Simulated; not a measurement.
# Fe6Ge6Zr, r2SCAN: a self-consistent calculation at fixed positions

Program: an electronic-structure code (development build), plane waves with its own PAW datasets. The cell is a slab in vacuum. It was generated, and needn't be a real material.

## Input

Lengths are in Å, energies in eV and positions fractional. Keys for the starting density, mixing and convergence are left out.

```yaml
crystal:
  lattice:
    - [8.132175, 0.0, 0.0]
    - [0.150074, -9.165466, 0.0]
    - [0.0, 0.0, 18.57057661]
  atoms:
    - { symbol: Fe, position: [0.237625, 0.863387, 0.52604394] }
    - { symbol: Fe, position: [0.261955, 0.116309, 0.46433735] }
    - { symbol: Fe, position: [0.258355, 0.634128, 0.45771331] }
    - { symbol: Fe, position: [0.754602, 0.633178, 0.47249931] }
    - { symbol: Fe, position: [0.724492, 0.122291, 0.46519114] }
    - { symbol: Fe, position: [0.736438, 0.873565, 0.51903786] }
    - { symbol: Ge, position: [0.484058, 0.703633, 0.5422867] }
    - { symbol: Ge, position: [0.486405, 0.033784, 0.52750985] }
    - { symbol: Zr, position: [0.490322, 0.386073, 0.53921208] }
    - { symbol: Ge, position: [0.176829, 0.348006, 0.53514452] }
    - { symbol: Ge, position: [0.8334, 0.379737, 0.53502247] }
    - { symbol: Ge, position: [0.000712, 0.692638, 0.52586452] }
    - { symbol: Ge, position: [0.983442, 0.031937, 0.53336432] }
kpoints:
  mp_grid: { grid: [3, 2, 1], shift: [0.5, 0.0, 0.0] }
magnetization:
  spin_polarized: false
scf:
  occupations: { method: fermi_dirac, width: 0.0122 }
  lower_state_search: "off"
hamiltonian:
  pseudopotentials: { kind: paw }
  xc: r2scan
efield:
  axis: 3
  dipole_correction: true
basis:
  ecutwfc: 500
```

## Result

- Free energy: -56903.1185 eV per cell, -4377.1630 eV per atom (its zero depends on the PAW datasets)
- Energy extrapolated to zero smearing: -56903.1123 eV per cell
- Valence electrons: 192
- k-points at the start of the run: 4
- Spin: not polarised

Electrons near each atom are the smooth valence density's integral over a sphere (radii in Å: Fe 1.40, Ge 1.40, Zr 1.40). The spheres may overlap, only waves up to 11 Å⁻¹ are summed, and the values aren't ionic charges.

| Atom | Electrons |
|---|---|
| Fe 1 | 15.57 |
| Fe 2 | 15.35 |
| Fe 3 | 15.27 |
| Fe 4 | 15.43 |
| Fe 5 | 15.26 |
| Fe 6 | 15.56 |
| Ge 7 | 12.88 |
| Ge 8 | 13.01 |
| Zr 9 | 9.80 |
| Ge 10 | 12.75 |
| Ge 11 | 12.67 |
| Ge 12 | 12.88 |
| Ge 13 | 12.71 |

Long-wave Fourier components of the smooth valence density, as its integral over the cell times exp(-iG·r), in electrons:

| h k l | d, Å | Re | Im |
|---|---|---|---|
| 0 0 1 | 18.571 | -186 | 10.7 |
| 0 0 2 | 9.285 | 168 | -20.0 |
| 0 1 0 | 9.165 | 14.8 | 17.2 |
| 0 1 1 | 8.219 | -15.9 | -17.1 |
| 0 1 -1 | 8.219 | -13.7 | -16.8 |
| 1 0 0 | 8.131 | -2.11 | -2.29 |
| 1 0 1 | 7.448 | 1.47 | 2.18 |
| 1 0 -1 | 7.448 | 1.99 | 1.42 |
| 0 1 2 | 6.523 | 17.1 | 16.4 |
| 0 1 -2 | 6.523 | 12.7 | 16.3 |
| 0 0 3 | 6.190 | -141 | 27.0 |
| 1 1 0 | 6.133 | -3.65 | -0.83 |
| 1 0 2 | 6.117 | -0.27 | -1.30 |
| 1 0 -2 | 6.117 | -1.09 | 0.47 |

This state isn't known to be the ground state.
